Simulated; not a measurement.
# SrO6, r2SCAN: a self-consistent calculation at fixed positions

Program: an electronic-structure code (development build), plane waves with its own PAW datasets. The system is an isolated atom, molecule or cluster in a periodic box.

## Input

Lengths are in Å, energies in eV and positions fractional. Keys for the starting density, mixing and convergence are left out.

```yaml
crystal:
  lattice:
    - [12.026237, 0.0, 0.0]
    - [0.0, 12.026237, 0.0]
    - [0.0, 0.0, 12.026237]
  atoms:
    - { symbol: Sr, position: [0.5, 0.5, 0.5] }
    - { symbol: O, position: [0.699607497, 0.5, 0.5] }
    - { symbol: O, position: [0.5, 0.699607497, 0.5] }
    - { symbol: O, position: [0.300392503, 0.5, 0.5] }
    - { symbol: O, position: [0.5, 0.300392503, 0.5] }
    - { symbol: O, position: [0.5, 0.5, 0.699607497] }
    - { symbol: O, position: [0.5, 0.5, 0.300392503] }
kpoints:
  mp_grid: { grid: [1, 1, 1], shift: [0.0, 0.0, 0.0] }
magnetization:
  spin_polarized: false
scf:
  occupations: { method: fermi_dirac }
  lower_state_search: "off"
hamiltonian:
  pseudopotentials: { kind: paw }
  xc: r2scan
total_charge: 1
basis:
  ecutwfc: 500
```

## Result

- Free energy: -6923.1976 eV per cell, -989.0282 eV per atom (its zero depends on the PAW datasets)
- Energy extrapolated to zero smearing: -6922.4859 eV per cell
- Valence electrons: 45
- k-points at the start of the run: 1
- Spin: not polarised

Electrons near each atom are the smooth valence density's integral over a sphere (radii in Å: Sr 1.40, O 0.95). The spheres may overlap, only waves up to 11 Å⁻¹ are summed, and the values aren't ionic charges.

| Atom | Electrons |
|---|---|
| Sr 1 | 8.16 |
| O 2 | 5.08 |
| O 3 | 5.08 |
| O 4 | 5.08 |
| O 5 | 5.08 |
| O 6 | 5.08 |
| O 7 | 5.08 |

Long-wave Fourier components of the smooth valence density, as its integral over the cell times exp(-iG·r), in electrons:

| h k l | d, Å | Re | Im |
|---|---|---|---|
| 0 0 1 | 12.026 | -35.7 | 0.00 |
| 0 1 0 | 12.026 | -35.7 | 0.00 |
| 1 0 0 | 12.026 | -35.7 | 0.00 |
| 0 1 1 | 8.504 | 26.9 | 0.00 |
| 0 1 -1 | 8.504 | 26.9 | 0.00 |
| 1 0 1 | 8.504 | 26.9 | 0.00 |
| 1 0 -1 | 8.504 | 26.9 | 0.00 |
| 1 1 0 | 8.504 | 26.9 | 0.00 |
| 1 -1 0 | 8.504 | 26.9 | 0.00 |
| 1 1 1 | 6.943 | -18.4 | 0.00 |
| 1 1 -1 | 6.943 | -18.4 | 0.00 |
| 1 -1 1 | 6.943 | -18.4 | 0.00 |
| 1 -1 -1 | 6.943 | -18.4 | 0.00 |
| 0 0 2 | 6.013 | 20.7 | 0.00 |

This state isn't known to be the ground state.
